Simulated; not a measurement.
# O6W2, r2SCAN with spin-orbit coupling: a self-consistent calculation at fixed positions

Program: an electronic-structure code (development build), plane waves with its own PAW datasets. The cell matches entry 1521534 of the Crystallography Open Database, at 1.000 times its volume per atom.

## Input

Lengths are in Å, energies in eV and positions fractional. Keys for the starting density, mixing and convergence are left out.

```yaml
crystal:
  lattice:
    - [5.558, 0.0, 0.0]
    - [0.0, 5.558, 0.0]
    - [0.0, 0.0, 3.745]
  atoms:
    - { symbol: O, position: [0.25, 0.25, 0.478] }
    - { symbol: O, position: [0.75, 0.75, 0.522] }
    - { symbol: W, position: [0.25, 0.25, 0.9271], spin: 1, spin_axis: [0.0, 0.0, 1.0] }
    - { symbol: W, position: [0.75, 0.75, 0.0729], spin: 1, spin_axis: [0.0, 0.0, 1.0] }
    - { symbol: O, position: [0.0, 0.0, 0.0] }
    - { symbol: O, position: [0.5, 0.0, 0.0] }
    - { symbol: O, position: [0.5, 0.5, 0.0] }
    - { symbol: O, position: [0.0, 0.5, 0.0] }
kpoints:
  mp_grid: { grid: [3, 3, 5], shift: [0.5, 0.5, 0.0] }
magnetization:
  noncollinear: true
  spin_orbit: true
scf:
  occupations: { method: fermi_dirac }
hamiltonian:
  pseudopotentials: { kind: paw_fr }
  xc: r2scan
basis:
  ecutwfc: 500
```

## Result

- Free energy: -24158.9931 eV per cell, -3019.8741 eV per atom (its zero depends on the PAW datasets)
- Energy extrapolated to zero smearing: -24158.9929 eV per cell
- Valence electrons: 64
- k-points at the start of the run: 9
- Spin: spinor wavefunctions, with every site's spin moment under 0.01 μB

Electrons near each atom are the smooth valence density's integral over a sphere (radii in Å: O 0.95, W 1.40). The spheres may overlap, only waves up to 11 Å⁻¹ are summed, and the values aren't ionic charges.

| Atom | Electrons |
|---|---|
| O 1 | 5.95 |
| O 2 | 5.95 |
| W 3 | 13.38 |
| W 4 | 13.38 |
| O 5 | 5.73 |
| O 6 | 5.73 |
| O 7 | 5.73 |
| O 8 | 5.73 |

Long-wave Fourier components of the smooth valence density, as its integral over the cell times exp(-iG·r), in electrons:

| h k l | d, Å | Re | Im |
|---|---|---|---|
| 1 1 0 | 3.930 | -27.9 | 0.00 |
| 1 -1 0 | 3.930 | 27.9 | 0.00 |
| 0 0 1 | 3.745 | 25.6 | 0.00 |
| 0 1 1 | 3.106 | 5.29 | 0.00 |
| 0 1 -1 | 3.106 | -5.29 | 0.00 |
| 1 0 1 | 3.106 | 5.29 | 0.00 |
| 1 0 -1 | 3.106 | -5.29 | 0.00 |
| 0 2 0 | 2.779 | -4.39 | 0.00 |
| 2 0 0 | 2.779 | -4.39 | 0.00 |
| 1 1 1 | 2.711 | -2.93 | 0.00 |
| 1 1 -1 | 2.711 | -2.93 | 0.00 |
| 1 -1 1 | 2.711 | 2.93 | 0.00 |
| 1 -1 -1 | 2.711 | 2.93 | 0.00 |
| 0 2 1 | 2.232 | 12.2 | 0.00 |

This state isn't known to be the ground state.
